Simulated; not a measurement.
# Rb2NaCrP6, r2SCAN: a self-consistent calculation at fixed positions

Program: an electronic-structure code (development build), plane waves with its own PAW datasets. The cell is a known structure type with other elements put in, at an estimated volume. It was generated, and needn't be a real material.

## Input

Lengths are in Å, energies in eV and positions fractional. Keys for the starting density, mixing and convergence are left out.

```yaml
crystal:
  lattice:
    - [0.0, 4.479403, 4.479403]
    - [4.479403, 0.0, 4.479403]
    - [4.479403, 4.479403, 0.0]
  atoms:
    - { symbol: Rb, position: [0.25, 0.25, 0.25] }
    - { symbol: Rb, position: [0.75, 0.75, 0.75] }
    - { symbol: Na, position: [0.5, 0.5, 0.5] }
    - { symbol: Cr, position: [0.0, 0.0, 0.0] }
    - { symbol: P, position: [0.77, 0.23, 0.23] }
    - { symbol: P, position: [0.23, 0.77, 0.23] }
    - { symbol: P, position: [0.23, 0.77, 0.77] }
    - { symbol: P, position: [0.77, 0.23, 0.77] }
    - { symbol: P, position: [0.23, 0.23, 0.77] }
    - { symbol: P, position: [0.77, 0.77, 0.23] }
kpoints:
  mp_grid: { grid: [4, 4, 4], shift: [0.0, 0.0, 0.0] }
magnetization:
  spin_polarized: false
scf:
  occupations: { method: fermi_dirac }
  lower_state_search: "off"
hamiltonian:
  pseudopotentials: { kind: paw }
  xc: r2scan
basis:
  ecutwfc: 500
```

## Result

- Free energy: -15975.6774 eV per cell, -1597.5677 eV per atom (its zero depends on the PAW datasets)
- Energy extrapolated to zero smearing: -15975.5948 eV per cell
- Valence electrons: 71
- k-points at the start of the run: 8
- Spin: not polarised

Electrons near each atom are the smooth valence density's integral over a sphere (radii in Å: Rb 1.40, Na 1.40, Cr 1.40, P 1.39). The spheres may overlap, only waves up to 11 Å⁻¹ are summed, and the values aren't ionic charges.

| Atom | Electrons |
|---|---|
| Rb 1 | 7.61 |
| Rb 2 | 7.61 |
| Na 3 | 9.10 |
| Cr 4 | 15.60 |
| P 5 | 4.59 |
| P 6 | 4.59 |
| P 7 | 4.59 |
| P 8 | 4.59 |
| P 9 | 4.59 |
| P 10 | 4.59 |

Long-wave Fourier components of the smooth valence density, as its integral over the cell times exp(-iG·r), in electrons:

| h k l | d, Å | Re | Im |
|---|---|---|---|
| 0 0 1 | 5.172 | 6.78 | 0.00 |
| 0 1 0 | 5.172 | 6.78 | 0.00 |
| 1 0 0 | 5.172 | 6.78 | 0.00 |
| 1 1 1 | 5.172 | 6.78 | 0.00 |
| 0 1 1 | 4.479 | 13.5 | 0.00 |
| 1 0 1 | 4.479 | 13.5 | 0.00 |
| 1 1 0 | 4.479 | 13.5 | 0.00 |
| 0 1 -1 | 3.167 | 21.9 | 0.00 |
| 1 0 -1 | 3.167 | 21.9 | 0.00 |
| 1 1 2 | 3.167 | 21.9 | 0.00 |
| 1 -1 0 | 3.167 | 21.9 | 0.00 |
| 1 2 1 | 3.167 | 21.9 | 0.00 |
| 2 1 1 | 3.167 | 21.9 | 0.00 |
| 0 1 2 | 2.701 | 2.18 | 0.00 |

This state isn't known to be the ground state.
